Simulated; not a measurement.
# SiCH6, B3LYP5: a self-consistent calculation at fixed positions

Program: an electronic-structure code (development build), plane waves with its own PAW datasets. The system is an isolated atom, molecule or cluster in a periodic box.

## Input

Lengths are in Å, energies in eV and positions fractional. Keys for the starting density, mixing and convergence are left out.

```yaml
crystal:
  lattice:
    - [13.957903, 0.0, 0.0]
    - [0.0, 12.716999, 0.0]
    - [0.0, 0.0, 14.065096]
  atoms:
    - { symbol: Si, position: [0.52867931, 0.526130881, 0.464816503] }
    - { symbol: C, position: [0.445156714, 0.53138743, 0.563986859] }
    - { symbol: H, position: [0.499999953, 0.57491037, 0.380858272] }
    - { symbol: H, position: [0.616216854, 0.578767919, 0.495898228] }
    - { symbol: H, position: [0.561162958, 0.421232081, 0.441328874] }
    - { symbol: H, position: [0.383783146, 0.563342211, 0.527941628] }
    - { symbol: H, position: [0.431068238, 0.459017093, 0.587675547] }
    - { symbol: H, position: [0.460930794, 0.575911831, 0.619141728] }
kpoints:
  mp_grid: { grid: [1, 1, 1], shift: [0, 0, 0] }
magnetization:
  spin_polarized: false
scf:
  occupations: { method: gaussian, width: 0.0372 }
hamiltonian:
  pseudopotentials: { kind: paw }
  xc: b3lyp5
basis:
  ecutwfc: 420
```

## Result

- Free energy: -986.4148 eV per cell, -123.3018 eV per atom (its zero depends on the PAW datasets)
- Valence electrons: 14
- k-points at the start of the run: 1
- Spin: not polarised

Electrons near each atom are the smooth valence density's integral over a sphere (radii in Å: Si 1.40, C 1.06, H 0.66). The spheres may overlap, only waves up to 11 Å⁻¹ are summed, and the values aren't ionic charges.

| Atom | Electrons |
|---|---|
| Si 1 | 4.39 |
| C 2 | 4.81 |
| H 3 | 0.79 |
| H 4 | 0.76 |
| H 5 | 0.76 |
| H 6 | 0.89 |
| H 7 | 1.00 |
| H 8 | 1.01 |

Long-wave Fourier components of the smooth valence density, as its integral over the cell times exp(-iG·r), in electrons:

| h k l | d, Å | Re | Im |
|---|---|---|---|
| 0 0 1 | 14.065 | -12.4 | 0.97 |
| 1 0 0 | 13.958 | -12.6 | -0.84 |
| 0 1 0 | 12.717 | -12.8 | 2.40 |
| 1 0 1 | 9.907 | 12.4 | -0.17 |
| 1 0 -1 | 9.907 | 9.81 | 1.46 |
| 0 1 1 | 9.433 | 11.1 | -3.06 |
| 0 1 -1 | 9.433 | 11.6 | -1.09 |
| 1 1 0 | 9.400 | 11.7 | -1.21 |
| 1 -1 0 | 9.400 | 11.2 | 2.97 |
| 1 1 1 | 7.816 | -11.3 | 2.06 |
| 1 1 -1 | 7.816 | -9.39 | 0.14 |
| 1 -1 1 | 7.816 | -11.4 | -1.77 |
| 1 -1 -1 | 7.816 | -8.55 | -3.20 |
| 0 0 2 | 7.032 | 8.44 | -1.71 |

This state isn't known to be the ground state.
